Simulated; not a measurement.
# H2Li2O8Ni, a composed functional: a self-consistent calculation at fixed positions

Program: an electronic-structure code (development build), plane waves with its own PAW datasets. The cell is a known structure type with other elements put in, then strained and with its atoms displaced. It was generated, and needn't be a real material.

## Input

Lengths are in Å, energies in eV and positions fractional. Keys for the starting density, mixing and convergence are left out.

```yaml
crystal:
  lattice:
    - [4.778924, 0.019987, -0.172074]
    - [-2.323875, 4.915869, 0.092041]
    - [-0.034032, 2.137498, 5.233417]
  atoms:
    - { symbol: H, position: [0.296418, 0.511015, 0.680516] }
    - { symbol: H, position: [0.714491, 0.485101, 0.32979] }
    - { symbol: Li, position: [0.014919, 0.108401, 0.228284] }
    - { symbol: Li, position: [0.964156, 0.908362, 0.761729] }
    - { symbol: O, position: [0.969641, 0.246174, 0.948962] }
    - { symbol: O, position: [0.064548, 0.741508, 0.076694] }
    - { symbol: O, position: [0.508304, 0.748105, 0.81781] }
    - { symbol: O, position: [0.460354, 0.210126, 0.224182] }
    - { symbol: O, position: [0.560322, 0.703406, 0.350099] }
    - { symbol: O, position: [0.433688, 0.289353, 0.675935] }
    - { symbol: O, position: [0.065076, 0.698074, 0.553004] }
    - { symbol: O, position: [0.95653, 0.242894, 0.440291] }
    - { symbol: Ni, position: [0.469955, 0.984297, 0.972675] }
kpoints:
  mp_grid: { grid: [4, 4, 4], shift: [0.0, 0.0, 0.0] }
magnetization:
  spin_polarized: false
scf:
  occupations: { method: tetrahedron }
  lower_state_search: "off"
hamiltonian:
  pseudopotentials: { kind: paw }
  xc: { exchange: r2scan, correlation: pbesol }
basis:
  ecutwfc: 500
```

## Result

- Free energy: -10821.6984 eV per cell, -832.4383 eV per atom (its zero depends on the PAW datasets)
- Valence electrons: 74
- k-points at the start of the run: 36
- Spin: not polarised

Electrons near each atom are the smooth valence density's integral over a sphere (radii in Å: H 0.66, Li 1.40, O 0.95, Ni 1.38). The spheres may overlap, only waves up to 11 Å⁻¹ are summed, and the values aren't ionic charges.

| Atom | Electrons |
|---|---|
| H 1 | 0.35 |
| H 2 | 0.33 |
| Li 3 | 5.44 |
| Li 4 | 3.68 |
| O 5 | 5.41 |
| O 6 | 5.46 |
| O 7 | 5.40 |
| O 8 | 5.28 |
| O 9 | 5.27 |
| O 10 | 5.36 |
| O 11 | 5.18 |
| O 12 | 5.27 |
| Ni 13 | 18.01 |

Long-wave Fourier components of the smooth valence density, as its integral over the cell times exp(-iG·r), in electrons:

| h k l | d, Å | Re | Im |
|---|---|---|---|
| 0 0 1 | 5.225 | 12.9 | 1.77 |
| 0 1 0 | 4.556 | 14.6 | 1.06 |
| 0 1 1 | 4.349 | 15.0 | 2.95 |
| 1 0 0 | 4.291 | -10.9 | -5.45 |
| 1 -1 0 | 4.171 | -11.9 | 0.81 |
| 1 -1 -1 | 3.669 | -13.2 | 0.84 |
| 1 0 1 | 3.562 | -9.06 | -6.62 |
| 1 0 -1 | 3.115 | -13.0 | 0.23 |
| 1 -1 1 | 2.963 | -15.9 | -2.22 |
| 0 1 -1 | 2.927 | 18.8 | 0.68 |
| 0 1 2 | 2.765 | 7.60 | 7.24 |
| 1 1 1 | 2.672 | -12.8 | -6.10 |
| 1 -2 -1 | 2.655 | -11.2 | -0.62 |
| 0 0 2 | 2.613 | 9.29 | 5.66 |

This state isn't known to be the ground state.
